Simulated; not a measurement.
# LiCs2F6Ga, a composed functional: a self-consistent calculation at fixed positions

Program: an electronic-structure code (development build), plane waves with its own PAW datasets. The cell is a slab in vacuum. It was generated, and needn't be a real material.

## Input

Lengths are in Å, energies in eV and positions fractional. Keys for the starting density, mixing and convergence are left out.

```yaml
crystal:
  lattice:
    - [6.125735, 0.0, 0.0]
    - [3.012974, 5.387171, 0.0]
    - [0.0, 0.0, 20.75614835]
  atoms:
    - { symbol: Li, position: [0.990516, 0.999321, 0.40951721] }
    - { symbol: Cs, position: [0.327747, 0.326487, 0.59048279] }
    - { symbol: Cs, position: [0.683261, 0.660589, 0.45697382] }
    - { symbol: F, position: [0.147204, 0.109706, 0.46496698] }
    - { symbol: F, position: [0.708956, 0.12693, 0.46864664] }
    - { symbol: F, position: [0.12721, 0.707491, 0.47056917] }
    - { symbol: F, position: [0.261624, 0.845461, 0.58439251] }
    - { symbol: F, position: [0.871694, 0.855044, 0.58407389] }
    - { symbol: F, position: [0.866628, 0.266578, 0.58712174] }
    - { symbol: Ga, position: [0.018228, 0.95706, 0.52934812] }
kpoints:
  mp_grid: { grid: [4, 4, 1], shift: [0.5, 0.5, 0.0] }
magnetization:
  spin_polarized: false
scf:
  occupations: { method: fermi_dirac, width: 0.0494 }
  lower_state_search: "off"
hamiltonian:
  pseudopotentials: { kind: paw }
  xc: { exchange: r2scan, correlation: pbesol }
efield:
  axis: 3
  dipole_correction: true
  amplitude: 0.196
basis:
  ecutwfc: 500
```

## Result

- Free energy: -20270.5863 eV per cell, -2027.0586 eV per atom (its zero depends on the PAW datasets)
- Energy extrapolated to zero smearing: -20270.5863 eV per cell
- Valence electrons: 76
- k-points at the start of the run: 8
- Spin: not polarised

Electrons near each atom are the smooth valence density's integral over a sphere (radii in Å: Li 1.40, Cs 1.40, F 0.96, Ga 1.40). The spheres may overlap, only waves up to 11 Å⁻¹ are summed, and the values aren't ionic charges.

| Atom | Electrons |
|---|---|
| Li 1 | 3.36 |
| Cs 2 | 6.69 |
| Cs 3 | 6.68 |
| F 4 | 6.77 |
| F 5 | 6.75 |
| F 6 | 6.80 |
| F 7 | 6.82 |
| F 8 | 6.81 |
| F 9 | 6.72 |
| Ga 10 | 13.77 |

Long-wave Fourier components of the smooth valence density, as its integral over the cell times exp(-iG·r), in electrons:

| h k l | d, Å | Re | Im |
|---|---|---|---|
| 0 0 1 | 20.756 | -69.6 | 9.91 |
| 0 0 2 | 10.378 | 52.4 | -15.5 |
| 0 0 3 | 6.919 | -29.9 | 14.4 |
| 0 1 0 | 5.387 | 22.0 | 4.14 |
| 1 0 0 | 5.346 | 23.4 | -1.38 |
| 1 1 0 | 5.304 | 21.5 | 4.03 |
| 0 1 1 | 5.214 | -19.9 | -2.26 |
| 0 1 -1 | 5.214 | -21.8 | -6.30 |
| 0 0 4 | 5.189 | 8.55 | -7.12 |
| 1 0 1 | 5.177 | -19.9 | 4.19 |
| 1 0 -1 | 5.177 | -24.0 | -1.86 |
| 1 1 1 | 5.139 | -22.3 | -0.57 |
| 1 1 -1 | 5.139 | -18.2 | -6.92 |
| 0 1 2 | 4.781 | 16.4 | 0.72 |

This state isn't known to be the ground state.
